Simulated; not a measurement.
# Ba2Ni2Hg2, r2SCAN with spin-orbit coupling: a self-consistent calculation at fixed positions

Program: an electronic-structure code (development build), plane waves with its own PAW datasets. The cell is a known structure type with other elements put in, then strained and with its atoms displaced. It was generated, and needn't be a real material.

## Input

Lengths are in Å, energies in eV and positions fractional. Keys for the starting density, mixing and convergence are left out.

```yaml
crystal:
  lattice:
    - [4.66433, -0.006085, 0.003072]
    - [-2.337435, 4.038246, -0.00181]
    - [0.005672, -0.000585, 8.599042]
  atoms:
    - { symbol: Ba, position: [0.979127, 0.990542, 0.006986] }
    - { symbol: Ba, position: [0.983368, 0.988515, 0.489226] }
    - { symbol: Ni, position: [0.325657, 0.677677, 0.242278], spin: 2, spin_axis: [0.00066, -7.0e-05, 1.0] }
    - { symbol: Ni, position: [0.678552, 0.355115, 0.749111], spin: 2, spin_axis: [0.00066, -7.0e-05, 1.0] }
    - { symbol: Hg, position: [0.342649, 0.671519, 0.754911] }
    - { symbol: Hg, position: [0.658951, 0.335959, 0.252119] }
kpoints:
  mp_grid: { grid: [5, 5, 2], shift: [0.5, 0.5, 0.5] }
magnetization:
  noncollinear: true
  spin_orbit: true
scf:
  occupations: { method: fermi_dirac }
hamiltonian:
  pseudopotentials: { kind: paw_fr }
  xc: r2scan
basis:
  ecutwfc: 500
```

## Result

- Free energy: -51196.6572 eV per cell, -8532.7762 eV per atom (its zero depends on the PAW datasets)
- Energy extrapolated to zero smearing: -51196.6004 eV per cell
- Valence electrons: 96
- k-points at the start of the run: 50
- Spin: spinor wavefunctions, with every site's spin moment under 0.01 μB

Electrons near each atom are the smooth valence density's integral over a sphere (radii in Å: Ba 1.40, Ni 1.38, Hg 1.40). The spheres may overlap, only waves up to 11 Å⁻¹ are summed, and the values aren't ionic charges.

| Atom | Electrons |
|---|---|
| Ba 1 | 7.35 |
| Ba 2 | 7.35 |
| Ni 3 | 17.40 |
| Ni 4 | 17.35 |
| Hg 5 | 18.70 |
| Hg 6 | 18.73 |

Long-wave Fourier components of the smooth valence density, as its integral over the cell times exp(-iG·r), in electrons:

| h k l | d, Å | Re | Im |
|---|---|---|---|
| 0 0 1 | 8.599 | 1.09 | -0.94 |
| 0 0 2 | 4.300 | -51.5 | -0.03 |
| 1 -1 0 | 4.043 | -19.5 | -1.16 |
| 0 1 0 | 4.035 | -20.7 | 2.73 |
| 1 0 0 | 4.034 | -19.9 | 1.49 |
| 1 -1 1 | 3.660 | -0.90 | 2.69 |
| 1 -1 -1 | 3.657 | -0.14 | 0.12 |
| 1 0 1 | 3.654 | -2.82 | -1.41 |
| 0 1 -1 | 3.653 | -0.42 | 3.75 |
| 0 1 1 | 3.653 | -0.31 | -1.31 |
| 1 0 -1 | 3.650 | 1.95 | -0.85 |
| 1 -1 2 | 2.947 | 32.4 | 2.39 |
| 1 -1 -2 | 2.943 | 31.3 | 1.39 |
| 1 0 2 | 2.943 | 31.2 | 0.69 |

This state isn't known to be the ground state.
